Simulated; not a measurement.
# TbBi2ClO4Co2Pt6, PBE: a self-consistent calculation at fixed positions

Program: an electronic-structure code (development build), plane waves with its own PAW datasets. The cell is a stack of two films. It was generated, and needn't be a real material.

## Input

Lengths are in Å, energies in eV and positions fractional. Keys for the starting density, mixing and convergence are left out.

```yaml
crystal:
  lattice:
    - [3.817176, 0.000157, 0.000554]
    - [0.000157, 3.818704, 0.000371]
    - [0.002426, 0.001625, 16.717166]
  atoms:
    - { symbol: Tb, position: [0.682354, 0.881642, 0.32507] }
    - { symbol: Bi, position: [0.181462, 0.383315, 0.173944] }
    - { symbol: Bi, position: [0.1891, 0.399368, 0.476972] }
    - { symbol: Cl, position: [0.673623, 0.903934, 0.053928] }
    - { symbol: O, position: [0.193716, 0.875215, 0.242887] }
    - { symbol: O, position: [0.688508, 0.376012, 0.237496] }
    - { symbol: O, position: [0.163089, 0.889013, 0.410424] }
    - { symbol: O, position: [0.669386, 0.37869, 0.411879] }
    - { symbol: Co, position: [0.585704, 0.572672, 0.595433] }
    - { symbol: Co, position: [0.597244, 0.5836, 0.816969] }
    - { symbol: Pt, position: [0.595172, 0.085163, 0.712261] }
    - { symbol: Pt, position: [0.603804, 0.063101, 0.938679] }
    - { symbol: Pt, position: [0.105715, 0.563917, 0.708264] }
    - { symbol: Pt, position: [0.101704, 0.59168, 0.936019] }
    - { symbol: Pt, position: [0.101389, 0.093063, 0.599788] }
    - { symbol: Pt, position: [0.11127, 0.086661, 0.821161] }
kpoints:
  mp_grid: { grid: [5, 5, 1], shift: [0.5, 0.5, 0.0] }
magnetization:
  spin_polarized: false
scf:
  occupations: { method: fermi_dirac }
  lower_state_search: "off"
hamiltonian:
  pseudopotentials: { kind: paw }
  xc: pbe
basis:
  ecutwfc: 420
```

## Result

- Free energy: -123470.6203 eV per cell, -7716.9138 eV per atom (its zero depends on the PAW datasets)
- Energy extrapolated to zero smearing: -123470.0145 eV per cell
- Valence electrons: 222
- k-points at the start of the run: 13
- Spin: not polarised

Electrons near each atom are the smooth valence density's integral over a sphere (radii in Å: Tb 1.40, Bi 1.40, Cl 1.28, O 0.95, Co 1.39, Pt 1.40). The spheres may overlap, only waves up to 11 Å⁻¹ are summed, and the values aren't ionic charges.

| Atom | Electrons |
|---|---|
| Tb 1 | 16.92 |
| Bi 2 | 12.80 |
| Bi 3 | 13.12 |
| Cl 4 | 6.58 |
| O 5 | 5.70 |
| O 6 | 5.72 |
| O 7 | 5.69 |
| O 8 | 5.70 |
| Co 9 | 16.69 |
| Co 10 | 16.80 |
| Pt 11 | 17.31 |
| Pt 12 | 17.42 |
| Pt 13 | 17.31 |
| Pt 14 | 17.02 |
| Pt 15 | 17.35 |
| Pt 16 | 17.23 |

Long-wave Fourier components of the smooth valence density, as its integral over the cell times exp(-iG·r), in electrons:

| h k l | d, Å | Re | Im |
|---|---|---|---|
| 0 0 1 | 16.717 | -8.88 | 46.9 |
| 0 0 2 | 8.359 | -22.5 | 13.8 |
| 0 0 3 | 5.572 | 6.22 | 21.6 |
| 0 0 4 | 4.179 | -6.01 | 12.5 |
| 0 1 0 | 3.819 | -3.35 | -0.86 |
| 1 0 0 | 3.817 | -3.50 | -2.77 |
| 0 1 1 | 3.723 | 9.32 | -1.46 |
| 0 1 -1 | 3.723 | 2.42 | 8.82 |
| 1 0 1 | 3.722 | 4.36 | 2.53 |
| 1 0 -1 | 3.721 | -4.94 | 4.27 |
| 0 1 2 | 3.474 | -16.8 | 8.69 |
| 0 1 -2 | 3.473 | 7.47 | -14.8 |
| 1 0 2 | 3.473 | -8.21 | -10.8 |
| 1 0 -2 | 3.472 | 15.7 | -2.26 |

This state isn't known to be the ground state.
